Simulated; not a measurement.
# Cr6Al24, a composed functional +U: a self-consistent calculation at fixed positions

Program: an electronic-structure code (development build), plane waves with its own PAW datasets. The cell is strained, with displaced atoms. It was generated, and needn't be a real material.

## Input

Lengths are in Å, energies in eV and positions fractional. Keys for the starting density, mixing and convergence are left out.

```yaml
crystal:
  lattice:
    - [5.122826, 0.037154, -0.084604]
    - [-1.629013, -8.42904, -5.068075]
    - [1.990244, -0.063701, -10.08751]
  atoms:
    - { symbol: Cr, position: [0.571326, 0.284098, 0.461221], spin: -3.0 }
    - { symbol: Cr, position: [0.558406, 0.280546, 0.959367], spin: -3.0 }
    - { symbol: Cr, position: [0.28999, 0.717528, 0.231377], spin: 3.0 }
    - { symbol: Cr, position: [0.281778, 0.726724, 0.734358], spin: -3.0 }
    - { symbol: Al, position: [0.265169, 0.001216, 0.009422] }
    - { symbol: Al, position: [0.256084, 0.997665, 0.507033] }
    - { symbol: Cr, position: [0.771854, 0.003048, 0.434959], spin: -3.0 }
    - { symbol: Cr, position: [0.778909, 0.004363, 0.919808], spin: 3.0 }
    - { symbol: Al, position: [0.626271, 0.999696, 0.192992] }
    - { symbol: Al, position: [0.623167, 0.995328, 0.684553] }
    - { symbol: Al, position: [0.043547, 0.229688, 0.423625] }
    - { symbol: Al, position: [0.054108, 0.238784, 0.917959] }
    - { symbol: Al, position: [0.815063, 0.760854, 0.154458] }
    - { symbol: Al, position: [0.810894, 0.754911, 0.664522] }
    - { symbol: Al, position: [0.712484, 0.249681, 0.208712] }
    - { symbol: Al, position: [0.701521, 0.260143, 0.707952] }
    - { symbol: Al, position: [0.453833, 0.755786, 0.459152] }
    - { symbol: Al, position: [0.44589, 0.755892, 0.958175] }
    - { symbol: Al, position: [0.179643, 0.149284, 0.205072] }
    - { symbol: Al, position: [0.17812, 0.15366, 0.694707] }
    - { symbol: Al, position: [0.034288, 0.850101, 0.342824] }
    - { symbol: Al, position: [0.031725, 0.852092, 0.844356] }
    - { symbol: Al, position: [0.317176, 0.471742, 0.480097] }
    - { symbol: Al, position: [0.313042, 0.467193, 0.975047] }
    - { symbol: Al, position: [0.851281, 0.534538, 0.449651] }
    - { symbol: Al, position: [0.861564, 0.532231, 0.951242] }
    - { symbol: Al, position: [0.470791, 0.494711, 0.215276] }
    - { symbol: Al, position: [0.473854, 0.496854, 0.711984] }
    - { symbol: Al, position: [0.992678, 0.509764, 0.209076] }
    - { symbol: Al, position: [0.996897, 0.505209, 0.713806] }
kpoints:
  mp_grid: { grid: [4, 2, 2], shift: [0.0, 0.5, 0.5] }
magnetization:
  spin_polarized: true
scf:
  occupations: { method: fermi_dirac, width: 0.03 }
hamiltonian:
  pseudopotentials: { kind: paw }
  xc: { exchange: pbe, correlation: pbe }
  hubbard:
    projectors: all-electron-ortho-atomic
    sites: [{ species: Cr, l: d, u_eff: 2.17 }]
basis:
  ecutwfc: 420
```

## Result

- Free energy: -33154.5329 eV per cell, -1105.1511 eV per atom (its zero depends on the PAW datasets)
- Energy extrapolated to zero smearing: -33154.5218 eV per cell
- Valence electrons: 156
- k-points at the start of the run: 8
- Spin: collinear
- Total spin moment of the cell: about -4.9 μB

Electrons near each atom are the smooth valence density's integral over a sphere (radii in Å: Cr 1.40, Al 1.40). The spheres may overlap, only waves up to 11 Å⁻¹ are summed, and the values aren't ionic charges. The spin moments are the program's own, from other spheres that don't overlap.

| Atom | Electrons | Spin moment, μB |
|---|---|---|
| Cr 1 | 13.66 | -2.40 |
| Cr 2 | 13.67 | -2.35 |
| Cr 3 | 13.72 | -2.29 |
| Cr 4 | 13.76 | -2.09 |
| Al 5 | 2.28 | 0.02 |
| Al 6 | 2.32 | 0.02 |
| Cr 7 | 13.84 | 1.81 |
| Cr 8 | 13.76 | 1.96 |
| Al 9 | 2.29 | 0.01 |
| Al 10 | 2.37 | 0.00 |
| Al 11 | 2.46 | 0.02 |
| Al 12 | 2.41 | 0.02 |
| Al 13 | 2.39 | 0.02 |
| Al 14 | 2.39 | 0.02 |
| Al 15 | 2.32 | 0.01 |
| Al 16 | 2.32 | 0.02 |
| Al 17 | 2.34 | 0.01 |
| Al 18 | 2.36 | 0.01 |
| Al 19 | 2.50 | 0.00 |
| Al 20 | 2.52 | 0.00 |
| Al 21 | 2.40 | 0.00 |
| Al 22 | 2.49 | -0.01 |
| Al 23 | 2.43 | 0.07 |
| Al 24 | 2.44 | 0.06 |
| Al 25 | 2.47 | 0.07 |
| Al 26 | 2.47 | 0.06 |
| Al 27 | 2.48 | 0.04 |
| Al 28 | 2.54 | 0.04 |
| Al 29 | 2.53 | 0.04 |
| Al 30 | 2.54 | 0.04 |

Long-wave Fourier components of the smooth valence density, as its integral over the cell times exp(-iG·r), in electrons:

| h k l | d, Å | Re | Im |
|---|---|---|---|
| 0 1 1 | 8.681 | -0.53 | 1.69 |
| 0 0 1 | 8.560 | -0.52 | 1.42 |
| 0 1 0 | 8.377 | 13.4 | -0.23 |
| 0 1 2 | 5.026 | 28.5 | -24.5 |
| 0 2 1 | 4.915 | -2.49 | -0.39 |
| 1 0 1 | 4.914 | -0.39 | -1.04 |
| 0 1 -1 | 4.849 | -0.57 | -1.19 |
| 1 -1 0 | 4.822 | -20.8 | 9.17 |
| 1 0 0 | 4.776 | -19.9 | 8.40 |
| 0 2 2 | 4.341 | 9.41 | 26.0 |
| 0 0 2 | 4.280 | 9.34 | 22.6 |
| 1 -1 1 | 4.256 | 0.88 | -0.45 |
| 1 1 1 | 4.221 | -1.68 | 0.44 |
| 0 2 0 | 4.189 | -15.9 | 0.14 |

This state isn't known to be the ground state.
